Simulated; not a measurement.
# SbY, r2SCAN with spin-orbit coupling: a self-consistent calculation at fixed positions

Program: an electronic-structure code (development build), plane waves with its own PAW datasets. The cell is a crystal's, with a point defect. It was generated, and needn't be a real material.

## Input

Lengths are in Å, energies in eV and positions fractional. Keys for the starting density, mixing and convergence are left out.

```yaml
crystal:
  lattice:
    - [2.555098, 4.216913, -0.005137]
    - [-2.148008, 3.98188, -0.0797]
    - [0.07281, -0.047829, 4.705643]
  atoms:
    - { symbol: Sb, position: [0.305173, 0.378042, 0.507012] }
    - { symbol: "Y", position: [0.025804, 0.988652, 0.954789] }
kpoints:
  mp_grid: { grid: [4, 5, 4], shift: [0.0, 0.0, 0.5] }
magnetization:
  noncollinear: true
  spin_orbit: true
scf:
  occupations: { method: fermi_dirac }
hamiltonian:
  pseudopotentials: { kind: paw_fr }
  xc: r2scan
basis:
  ecutwfc: 500
```

## Result

- Free energy: -10344.1914 eV per cell, -5172.0957 eV per atom (its zero depends on the PAW datasets)
- Energy extrapolated to zero smearing: -10344.1872 eV per cell
- Valence electrons: 26
- k-points at the start of the run: 40
- Spin: spinor wavefunctions, with every site's spin moment under 0.01 μB

Electrons near each atom are the smooth valence density's integral over a sphere (radii in Å: Sb 1.40, Y 1.40). The spheres may overlap, only waves up to 11 Å⁻¹ are summed, and the values aren't ionic charges.

| Atom | Electrons |
|---|---|
| Sb 1 | 13.05 |
| Y 2 | 8.56 |

Long-wave Fourier components of the smooth valence density, as its integral over the cell times exp(-iG·r), in electrons:

| h k l | d, Å | Re | Im |
|---|---|---|---|
| 0 0 1 | 4.703 | -4.85 | 2.69 |
| 1 0 0 | 4.250 | 3.12 | -11.9 |
| 1 1 0 | 4.083 | 2.27 | 9.53 |
| 0 1 0 | 3.898 | -1.24 | -6.98 |
| 1 0 1 | 3.182 | 9.03 | 9.20 |
| 1 0 -1 | 3.126 | 7.55 | 6.29 |
| 1 1 -1 | 3.119 | 9.11 | -10.1 |
| 0 1 -1 | 3.059 | 11.3 | 5.33 |
| 1 1 1 | 3.049 | 8.40 | -7.22 |
| 0 1 1 | 2.946 | 11.2 | 7.36 |
| 2 1 0 | 2.463 | 11.3 | -0.51 |
| 0 0 2 | 2.352 | 10.0 | 1.41 |
| 1 -1 0 | 2.342 | 9.93 | 2.18 |
| 1 2 0 | 2.258 | 9.71 | -2.56 |

This state isn't known to be the ground state.
